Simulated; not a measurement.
# CaMg2Sb2, PBE: a self-consistent calculation at fixed positions

Program: an electronic-structure code (development build), plane waves with its own PAW datasets. The cell is strained, with displaced atoms. It was generated, and needn't be a real material.

## Input

Lengths are in Å, energies in eV and positions fractional. Keys for the starting density, mixing and convergence are left out.

```yaml
crystal:
  lattice:
    - [4.6252, 0.005329, 0.003858]
    - [-2.307985, 4.001049, -0.006464]
    - [0.006275, -0.008518, 7.509797]
  atoms:
    - { symbol: Ca, position: [0.963138, 0.022077, 0.999698] }
    - { symbol: Mg, position: [0.347252, 0.625181, 0.618046] }
    - { symbol: Mg, position: [0.679323, 0.303354, 0.354692] }
    - { symbol: Sb, position: [0.319246, 0.697964, 0.194047] }
    - { symbol: Sb, position: [0.655707, 0.332678, 0.734621] }
kpoints:
  mp_grid: { grid: [5, 5, 3], shift: [0.5, 0.0, 0.0] }
magnetization:
  spin_polarized: false
scf:
  occupations: { method: fermi_dirac }
  lower_state_search: "off"
hamiltonian:
  pseudopotentials: { kind: paw }
  xc: pbe
basis:
  ecutwfc: 420
```

## Result

- Free energy: -18636.4730 eV per cell, -3727.2946 eV per atom (its zero depends on the PAW datasets)
- Energy extrapolated to zero smearing: -18636.4727 eV per cell
- Valence electrons: 60
- k-points at the start of the run: 38
- Spin: not polarised

Electrons near each atom are the smooth valence density's integral over a sphere (radii in Å: Ca 1.40, Mg 1.40, Sb 1.40). The spheres may overlap, only waves up to 11 Å⁻¹ are summed, and the values aren't ionic charges.

| Atom | Electrons |
|---|---|
| Ca 1 | 8.45 |
| Mg 2 | 8.93 |
| Mg 3 | 8.90 |
| Sb 4 | 13.30 |
| Sb 5 | 13.30 |

Long-wave Fourier components of the smooth valence density, as the integral over the cell of the density times exp(-iG·r), in electrons:

| h k l | d, Å | Re | Im |
|---|---|---|---|
| 0 0 1 | 7.510 | -0.24 | -0.28 |
| 1 0 0 | 4.009 | -12.0 | 1.38 |
| 0 1 0 | 4.004 | -10.4 | -1.93 |
| 1 -1 0 | 4.001 | -13.4 | 2.42 |
| 0 0 2 | 3.755 | -13.1 | -9.11 |
| 1 0 1 | 3.537 | 2.97 | -4.11 |
| 0 1 -1 | 3.536 | 2.55 | 7.31 |
| 1 0 -1 | 3.536 | 17.8 | -0.16 |
| 1 -1 1 | 3.535 | 14.4 | 9.19 |
| 0 1 1 | 3.530 | 19.6 | 0.10 |
| 1 -1 -1 | 3.527 | 1.68 | -2.41 |
| 0 1 -2 | 2.742 | -3.35 | -2.77 |
| 1 -1 2 | 2.741 | 27.5 | 7.52 |
| 1 0 2 | 2.741 | -2.38 | 2.38 |

This state isn't known to be the ground state.
